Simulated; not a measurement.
# Al3La3Rh3, a composed functional: a self-consistent calculation at fixed positions

Program: an electronic-structure code (development build), plane waves with its own PAW datasets. The cell is a known structure type with other elements put in, at an estimated volume. It was generated, and needn't be a real material.

## Input

Lengths are in Å, energies in eV and positions fractional. Keys for the starting density, mixing and convergence are left out.

```yaml
crystal:
  lattice:
    - [3.645203, 6.313677, 0.0]
    - [-3.645203, 6.313677, 0.0]
    - [0.0, 0.0, 4.183984]
  atoms:
    - { symbol: Al, position: [0.2374, 0.7626, 0.0] }
    - { symbol: Al, position: [0.7626, 0.0, 0.0] }
    - { symbol: Al, position: [0.0, 0.2374, 0.0] }
    - { symbol: La, position: [0.5806, 0.4194, 0.5] }
    - { symbol: La, position: [0.4194, 0.0, 0.5] }
    - { symbol: La, position: [0.0, 0.5806, 0.5] }
    - { symbol: Rh, position: [0.0, 0.0, 0.5] }
    - { symbol: Rh, position: [0.3333, 0.3334, 0.0] }
    - { symbol: Rh, position: [0.6667, 0.6666, 0.0] }
kpoints:
  mp_grid: { grid: [2, 2, 3], shift: [0, 0, 0] }
magnetization:
  spin_polarized: false
scf:
  occupations: { method: fermi_dirac }
hamiltonian:
  pseudopotentials: { kind: paw }
  xc:
    exchange: pbe
    correlation: pbe
    exx: { coeff: 0.292, omega: 0.264 }
basis:
  ecutwfc: 420
```

## Result

The hybrid ran on the mesh above. Its free energy and density were then corrected to a 3×3×4 mesh, by adding the change that a PBE run showed between the two meshes.

- Free energy: -39602.9276 eV per cell, -4400.3253 eV per atom (its zero depends on the PAW datasets)
- Valence electrons: 93
- k-points at the start of the run: 6
- Spin: not polarised

Electrons near each atom are the smooth valence density's integral over a sphere (radii in Å: Al 1.40, La 1.40, Rh 1.40). The spheres may overlap, only waves up to 11 Å⁻¹ are summed, and the values aren't ionic charges.

| Atom | Electrons |
|---|---|
| Al 1 | 2.04 |
| Al 2 | 2.04 |
| Al 3 | 2.04 |
| La 4 | 8.25 |
| La 5 | 8.25 |
| La 6 | 8.25 |
| Rh 7 | 16.37 |
| Rh 8 | 16.38 |
| Rh 9 | 16.38 |

Long-wave Fourier components of the smooth valence density, as the integral over the cell of the density times exp(-iG·r), in electrons:

| h k l | d, Å | Re | Im |
|---|---|---|---|
| 1 0 0 | 6.314 | -3.87 | 0.00 |
| 1 1 0 | 6.314 | -3.87 | 0.00 |
| 0 1 0 | 6.314 | -3.88 | 0.00 |
| 0 0 1 | 4.184 | -1.31 | 0.00 |
| 2 1 0 | 3.645 | 29.9 | 7.91 |
| 1 -1 0 | 3.645 | 29.9 | -7.91 |
| 1 2 0 | 3.645 | 29.9 | -7.91 |
| 1 0 1 | 3.488 | -19.5 | 0.00 |
| 1 0 -1 | 3.488 | -19.5 | 0.00 |
| 1 1 1 | 3.488 | -19.5 | 0.00 |
| 1 1 -1 | 3.488 | -19.5 | 0.00 |
| 0 1 1 | 3.488 | -19.5 | 0.00 |
| 0 1 -1 | 3.488 | -19.5 | 0.00 |
| 2 0 0 | 3.157 | 8.31 | 0.00 |

This state isn't known to be the ground state.
